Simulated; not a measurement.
# NbC2, PBE: a self-consistent calculation at fixed positions

Program: an electronic-structure code (development build), plane waves with its own PAW datasets. The cell is a known structure type with other elements put in, at an estimated volume. It was generated, and needn't be a real material.

## Input

Lengths are in Å, energies in eV and positions fractional. Keys for the starting density, mixing and convergence are left out.

```yaml
crystal:
  lattice:
    - [0.0, 2.297642, 2.297642]
    - [2.297642, 0.0, 2.297642]
    - [2.297642, 2.297642, 0.0]
  atoms:
    - { symbol: Nb, position: [0.0, 0.0, 0.0] }
    - { symbol: C, position: [0.25, 0.25, 0.25] }
    - { symbol: C, position: [0.75, 0.75, 0.75] }
kpoints:
  mp_grid: { grid: [7, 7, 7], shift: [0.0, 0.0, 0.0] }
magnetization:
  spin_polarized: false
scf:
  occupations: { method: fermi_dirac }
  lower_state_search: "off"
hamiltonian:
  pseudopotentials: { kind: paw }
  xc: pbe
basis:
  ecutwfc: 420
```

## Result

- Free energy: -5046.4132 eV per cell, -1682.1377 eV per atom (its zero depends on the PAW datasets)
- Energy extrapolated to zero smearing: -5046.3796 eV per cell
- Valence electrons: 21
- k-points at the start of the run: 20
- Spin: not polarised

Electrons near each atom are the smooth valence density's integral over a sphere (radii in Å: Nb 1.40, C 1.06). The spheres may overlap, only waves up to 11 Å⁻¹ are summed, and the values aren't ionic charges.

| Atom | Electrons |
|---|---|
| Nb 1 | 13.30 |
| C 2 | 4.30 |
| C 3 | 4.30 |

Long-wave Fourier components of the smooth valence density, as its integral over the cell times exp(-iG·r), in electrons:

| h k l | d, Å | Re | Im |
|---|---|---|---|
| 0 0 1 | 2.653 | 5.94 | 0.00 |
| 0 1 0 | 2.653 | 5.94 | 0.00 |
| 1 0 0 | 2.653 | 5.94 | 0.00 |
| 1 1 1 | 2.653 | 5.94 | 0.00 |
| 0 1 1 | 2.298 | 1.43 | 0.00 |
| 1 0 1 | 2.298 | 1.43 | 0.00 |
| 1 1 0 | 2.298 | 1.43 | 0.00 |
| 0 1 -1 | 1.625 | 3.69 | 0.00 |
| 1 0 -1 | 1.625 | 3.69 | 0.00 |
| 1 1 2 | 1.625 | 3.69 | 0.00 |
| 1 2 1 | 1.625 | 3.69 | 0.00 |
| 1 -1 0 | 1.625 | 3.69 | 0.00 |
| 2 1 1 | 1.625 | 3.69 | 0.00 |
| 0 1 2 | 1.385 | 1.30 | 0.00 |

This state isn't known to be the ground state.
